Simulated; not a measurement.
# B2Se2Ti2, a composed functional: a self-consistent calculation at fixed positions

Program: an electronic-structure code (development build), plane waves with its own PAW datasets. The cell is a known structure type with other elements put in, at an estimated volume. It was generated, and needn't be a real material.

## Input

Lengths are in Å, energies in eV and positions fractional. Keys for the starting density, mixing and convergence are left out.

```yaml
crystal:
  lattice:
    - [3.40337837, 0.0, 0.0]
    - [0.0, 3.40337837, 0.0]
    - [0.0, 0.0, 7.85106072]
  atoms:
    - { symbol: B, position: [0.0, 0.0, 0.0] }
    - { symbol: B, position: [0.5, 0.5, 0.0] }
    - { symbol: Se, position: [0.5, 0.0, 0.6219] }
    - { symbol: Se, position: [0.0, 0.5, 0.3781] }
    - { symbol: Ti, position: [0.5, 0.0, 0.2574], spin: 1.0 }
    - { symbol: Ti, position: [0.0, 0.5, 0.7426], spin: 1.0 }
kpoints:
  mp_grid: { grid: [3, 3, 1], shift: [0, 0, 0] }
magnetization:
  spin_polarized: true
scf:
  occupations: { method: fermi_dirac }
hamiltonian:
  pseudopotentials: { kind: paw }
  xc: { exchange: pbesol, correlation: pbesol, exx: { coeff: 0.102 } }
basis:
  ecutwfc: 420
```

## Result

The hybrid ran on the mesh above. Its free energy and density were then corrected to a 5×5×3 mesh, by adding the change that a PBEsol run showed between the two meshes.

- Free energy: -16120.8562 eV per cell, -2686.8094 eV per atom (its zero depends on the PAW datasets)
- Valence electrons: 62
- k-points at the start of the run: 3
- Spin: collinear, with every site's spin moment under 0.01 μB

Electrons near each atom are the smooth valence density's integral over a sphere (radii in Å: B 1.15, Se 1.40, Ti 1.40). The spheres may overlap, only waves up to 11 Å⁻¹ are summed, and the values aren't ionic charges.

| Atom | Electrons |
|---|---|
| B 1 | 2.27 |
| B 2 | 2.27 |
| Se 3 | 15.22 |
| Se 4 | 15.22 |
| Ti 5 | 10.90 |
| Ti 6 | 10.90 |

Long-wave Fourier components of the smooth valence density, as its integral over the cell times exp(-iG·r), in electrons:

| h k l | d, Å | Re | Im |
|---|---|---|---|
| 0 0 1 | 7.851 | -17.2 | 0.00 |
| 0 0 2 | 3.925 | -12.7 | 0.00 |
| 0 1 1 | 3.123 | 0.00 | 0.59 |
| 0 1 -1 | 3.123 | 0.00 | -0.59 |
| 1 0 1 | 3.123 | 0.00 | -0.59 |
| 1 0 -1 | 3.123 | 0.00 | 0.59 |
| 0 0 3 | 2.617 | 16.6 | 0.00 |
| 0 1 2 | 2.571 | 0.00 | -18.3 |
| 0 1 -2 | 2.571 | 0.00 | 18.3 |
| 1 0 2 | 2.571 | 0.00 | 18.3 |
| 1 0 -2 | 2.571 | 0.00 | -18.3 |
| 1 1 0 | 2.407 | -28.7 | 0.00 |
| 1 -1 0 | 2.407 | -28.7 | 0.00 |
| 1 1 1 | 2.301 | 14.7 | 0.00 |

This state isn't known to be the ground state.
